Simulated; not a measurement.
# S, a composed functional: a self-consistent calculation at fixed positions

Program: an electronic-structure code (development build), plane waves with its own PAW datasets. The system is an isolated atom, molecule or cluster in a periodic box.

## Input

Lengths are in Å, energies in eV and positions fractional. Keys for the starting density, mixing and convergence are left out.

```yaml
crystal:
  lattice:
    - [9.24629, 0.0, 0.0]
    - [0.0, 11.520164, 0.0]
    - [0.0, 0.0, 10.417615]
  atoms:
    - { symbol: S, position: [0.855947, 0.831318, 0.431478] }
kpoints:
  mp_grid: { grid: [1, 1, 1], shift: [0.0, 0.0, 0.0] }
magnetization:
  spin_polarized: false
scf:
  occupations: { method: fermi_dirac, width: 0.0193 }
  lower_state_search: "off"
hamiltonian:
  pseudopotentials: { kind: paw }
  xc: { exchange: rpbe, correlation: pbe }
basis:
  ecutwfc: 420
```

## Result

- Free energy: -901.8137 eV per cell, -901.8137 eV per atom (its zero depends on the PAW datasets)
- Energy extrapolated to zero smearing: -901.7769 eV per cell
- Valence electrons: 6
- k-points at the start of the run: 1
- Spin: not polarised

Electrons near each atom are the smooth valence density's integral over a sphere (radii in Å: S 1.32). The spheres may overlap, only waves up to 11 Å⁻¹ are summed, and the values aren't ionic charges.

| Atom | Electrons |
|---|---|
| S 1 | 4.70 |

Long-wave Fourier components of the smooth valence density, as its integral over the cell times exp(-iG·r), in electrons:

| h k l | d, Å | Re | Im |
|---|---|---|---|
| 0 1 0 | 11.520 | 2.76 | 4.91 |
| 0 0 1 | 10.418 | -5.05 | -2.32 |
| 1 0 0 | 9.246 | 3.36 | 4.28 |
| 0 1 1 | 7.727 | -0.42 | -5.20 |
| 0 1 -1 | 7.727 | -4.22 | -3.07 |
| 1 1 0 | 7.211 | -1.96 | 4.72 |
| 1 -1 0 | 7.211 | 5.05 | -0.79 |
| 1 0 1 | 6.915 | -1.18 | -4.91 |
| 1 0 -1 | 6.915 | -4.49 | -2.31 |
| 1 1 1 | 5.929 | 3.48 | -3.22 |
| 1 1 -1 | 5.929 | -0.17 | -4.74 |
| 1 -1 1 | 5.929 | -4.56 | -1.29 |
| 1 -1 -1 | 5.929 | -3.96 | 2.62 |
| 0 2 0 | 5.760 | -2.44 | 3.99 |

This state isn't known to be the ground state.
